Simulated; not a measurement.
# Cd2Mg6, a composed functional: a self-consistent calculation at fixed positions

Program: an electronic-structure code (development build), plane waves with its own PAW datasets. The cell is a slab in vacuum. It was generated, and needn't be a real material.

## Input

Lengths are in Å, energies in eV and positions fractional. Keys for the starting density, mixing and convergence are left out.

```yaml
crystal:
  lattice:
    - [6.473848, 0.0, 0.0]
    - [-0.002941, 5.205067, 0.0]
    - [0.0, 0.0, 20.66565583]
  atoms:
    - { symbol: Cd, position: [0.472808, 0.230345, 0.45423833] }
    - { symbol: Cd, position: [0.003226, 0.749322, 0.54567472] }
    - { symbol: Mg, position: [0.248732, 0.216467, 0.58868956] }
    - { symbol: Mg, position: [0.753291, 0.722325, 0.41131044] }
    - { symbol: Mg, position: [0.970117, 0.262144, 0.43814141] }
    - { symbol: Mg, position: [0.228973, 0.766391, 0.41400813] }
    - { symbol: Mg, position: [0.778108, 0.247041, 0.58699065] }
    - { symbol: Mg, position: [0.519291, 0.773672, 0.54547285] }
kpoints:
  mp_grid: { grid: [3, 4, 1], shift: [0.0, 0.5, 0.0] }
magnetization:
  spin_polarized: false
scf:
  occupations: { method: gaussian, width: 0.1532 }
  lower_state_search: "off"
hamiltonian:
  pseudopotentials: { kind: paw }
  xc:
    exchange: { pbe: { weight: 1.0, kappa: 1.134, mu: 0.1041 } }
    correlation: pbe
efield:
  axis: 3
  dipole_correction: true
basis:
  ecutwfc: 420
```

## Result

- Free energy: -27761.2928 eV per cell, -3470.1616 eV per atom (its zero depends on the PAW datasets)
- Energy extrapolated to zero smearing: -27761.2685 eV per cell
- Valence electrons: 100
- k-points at the start of the run: 6
- Spin: not polarised

Electrons near each atom are the smooth valence density's integral over a sphere (radii in Å: Cd 1.40, Mg 1.40). The spheres may overlap, only waves up to 11 Å⁻¹ are summed, and the values aren't ionic charges.

| Atom | Electrons |
|---|---|
| Cd 1 | 18.68 |
| Cd 2 | 18.69 |
| Mg 3 | 8.74 |
| Mg 4 | 8.78 |
| Mg 5 | 8.79 |
| Mg 6 | 8.77 |
| Mg 7 | 8.75 |
| Mg 8 | 8.78 |

Long-wave Fourier components of the smooth valence density, as its integral over the cell times exp(-iG·r), in electrons:

| h k l | d, Å | Re | Im |
|---|---|---|---|
| 0 0 1 | 20.666 | -90.3 | -0.92 |
| 0 0 2 | 10.333 | 64.6 | 1.50 |
| 0 0 3 | 6.889 | -30.7 | -1.52 |
| 1 0 0 | 6.474 | 3.21 | -0.75 |
| 1 0 1 | 6.178 | -2.56 | 5.24 |
| 1 0 -1 | 6.178 | -2.31 | -3.66 |
| 1 0 2 | 5.486 | 0.86 | -9.37 |
| 1 0 -2 | 5.486 | -0.07 | 7.61 |
| 0 1 0 | 5.205 | 4.02 | 0.10 |
| 0 0 4 | 5.166 | -2.18 | 0.93 |
| 0 1 1 | 5.047 | -1.56 | 0.94 |
| 0 1 -1 | 5.047 | -5.86 | -1.75 |
| 1 0 3 | 4.718 | 1.13 | 12.7 |
| 1 0 -3 | 4.718 | 3.30 | -10.8 |

This state isn't known to be the ground state.
